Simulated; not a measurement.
# La5Zn5, r2SCAN: a self-consistent calculation at fixed positions

Program: an electronic-structure code (development build), plane waves with its own PAW datasets. The cell is a slab in vacuum. It was generated, and needn't be a real material.

## Input

Lengths are in Å, energies in eV and positions fractional. Keys for the starting density, mixing and convergence are left out.

```yaml
crystal:
  lattice:
    - [3.712241, 0.0, 0.0]
    - [-0.003701, -5.2436, 0.0]
    - [0.0, 0.0, 27.74006562]
  atoms:
    - { symbol: La, position: [0.005921, 0.292522, 0.306416] }
    - { symbol: La, position: [0.043629, 0.738585, 0.40047004] }
    - { symbol: La, position: [0.96923, 0.292844, 0.48931851] }
    - { symbol: La, position: [0.045252, 0.762596, 0.59106347] }
    - { symbol: La, position: [0.980154, 0.206026, 0.67796461] }
    - { symbol: Zn, position: [0.541587, 0.775943, 0.30822506] }
    - { symbol: Zn, position: [0.494415, 0.242658, 0.39875494] }
    - { symbol: Zn, position: [0.515014, 0.711807, 0.49029971] }
    - { symbol: Zn, position: [0.538133, 0.224342, 0.59192324] }
    - { symbol: Zn, position: [0.482427, 0.694756, 0.693584] }
kpoints:
  mp_grid: { grid: [5, 4, 1], shift: [0.5, 0.5, 0.0] }
magnetization:
  spin_polarized: false
scf:
  occupations: { method: fermi_dirac, width: 0.1161 }
  lower_state_search: "off"
hamiltonian:
  pseudopotentials: { kind: paw }
  xc: r2scan
efield:
  axis: 3
  dipole_correction: true
basis:
  ecutwfc: 500
```

## Result

- Free energy: -47952.3692 eV per cell, -4795.2369 eV per atom (its zero depends on the PAW datasets)
- Energy extrapolated to zero smearing: -47952.1744 eV per cell
- Valence electrons: 115
- k-points at the start of the run: 10
- Spin: not polarised

Electrons near each atom are the smooth valence density's integral over a sphere (radii in Å: La 1.40, Zn 1.40). The spheres may overlap, only waves up to 11 Å⁻¹ are summed, and the values aren't ionic charges.

| Atom | Electrons |
|---|---|
| La 1 | 8.21 |
| La 2 | 8.28 |
| La 3 | 8.27 |
| La 4 | 8.22 |
| La 5 | 8.24 |
| Zn 6 | 11.17 |
| Zn 7 | 11.28 |
| Zn 8 | 11.32 |
| Zn 9 | 11.30 |
| Zn 10 | 11.08 |

Long-wave Fourier components of the smooth valence density, as its integral over the cell times exp(-iG·r), in electrons:

| h k l | d, Å | Re | Im |
|---|---|---|---|
| 0 0 1 | 27.740 | -77.2 | -2.88 |
| 0 0 2 | 13.870 | 5.83 | 2.53 |
| 0 0 3 | 9.247 | 27.4 | -0.88 |
| 0 0 4 | 6.935 | -8.31 | 1.42 |
| 0 0 5 | 5.548 | -15.6 | -3.48 |
| 0 1 0 | 5.244 | -4.12 | 3.10 |
| 0 1 1 | 5.152 | 3.16 | 0.63 |
| 0 1 -1 | 5.152 | 2.95 | 0.16 |
| 0 1 2 | 4.905 | -3.26 | -6.66 |
| 0 1 -2 | 4.905 | -0.36 | -2.58 |
| 0 0 6 | 4.623 | 7.46 | 3.98 |
| 0 1 3 | 4.561 | 5.59 | 4.06 |
| 0 1 -3 | 4.561 | 0.81 | -4.43 |
| 0 1 4 | 4.183 | -7.43 | 8.40 |

This state isn't known to be the ground state.
